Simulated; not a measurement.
# Ni2Y2In4, PBE with spin-orbit coupling: a self-consistent calculation at fixed positions

Program: an electronic-structure code (development build), plane waves with its own PAW datasets. The cell matches entry 1535350 of the Crystallography Open Database, at 1.028 times its volume per atom.

## Input

Lengths are in Å, energies in eV and positions fractional. Keys for the starting density, mixing and convergence are left out.

```yaml
crystal:
  lattice:
    - [4.355751, 0.0, 0.0]
    - [2.177876, -5.25896, 0.0]
    - [0.0, 0.0, -7.3686]
  atoms:
    - { symbol: Ni, position: [0.78756, 0.42488, 0.75] }
    - { symbol: Ni, position: [0.21244, 0.57512, 0.25] }
    - { symbol: "Y", position: [0.06858, 0.86284, 0.75] }
    - { symbol: "Y", position: [0.93142, 0.13716, 0.25] }
    - { symbol: In, position: [0.35706, 0.28588, 0.95022] }
    - { symbol: In, position: [0.64294, 0.71412, 0.45022] }
    - { symbol: In, position: [0.64294, 0.71412, 0.04978] }
    - { symbol: In, position: [0.35706, 0.28588, 0.54978] }
kpoints:
  mp_grid: { grid: [5, 4, 3], shift: [0.0, 0.0, 0.5] }
magnetization:
  noncollinear: true
  spin_orbit: true
scf:
  occupations: { method: fermi_dirac, width: 0.0975 }
hamiltonian:
  pseudopotentials: { kind: paw_fr }
  xc: pbe
basis:
  ecutwfc: 420
```

## Result

- Free energy: -41781.6462 eV per cell, -5222.7058 eV per atom (its zero depends on the PAW datasets)
- Energy extrapolated to zero smearing: -41781.5876 eV per cell
- Valence electrons: 110
- k-points at the start of the run: 22
- Spin: spinor wavefunctions, with every site's spin moment under 0.01 μB

Electrons near each atom are the smooth valence density's integral over a sphere (radii in Å: Ni 1.38, Y 1.40, In 1.40). The spheres may overlap, only waves up to 11 Å⁻¹ are summed, and the values aren't ionic charges.

| Atom | Electrons |
|---|---|
| Ni 1 | 17.60 |
| Ni 2 | 17.60 |
| Y 3 | 8.81 |
| Y 4 | 8.81 |
| In 5 | 11.60 |
| In 6 | 11.60 |
| In 7 | 11.60 |
| In 8 | 11.60 |

Long-wave Fourier components of the smooth valence density, as its integral over the cell times exp(-iG·r), in electrons:

| h k l | d, Å | Re | Im |
|---|---|---|---|
| 0 1 0 | 5.259 | -27.9 | 0.00 |
| 0 1 1 | 4.281 | 14.8 | 0.00 |
| 0 1 -1 | 4.281 | -14.8 | 0.00 |
| 1 1 0 | 4.024 | -3.63 | 0.00 |
| 1 0 0 | 4.024 | -3.62 | 0.00 |
| 0 0 2 | 3.684 | -13.9 | 0.00 |
| 1 0 1 | 3.532 | -15.1 | 0.00 |
| 1 0 -1 | 3.532 | 15.1 | 0.00 |
| 1 1 1 | 3.532 | 15.1 | 0.00 |
| 1 1 -1 | 3.532 | -15.1 | 0.00 |
| 0 1 2 | 3.018 | 12.1 | 0.00 |
| 0 1 -2 | 3.018 | 12.1 | 0.00 |
| 1 2 0 | 2.731 | 10.7 | 0.00 |
| 1 -1 0 | 2.731 | 10.7 | 0.00 |

This state isn't known to be the ground state.
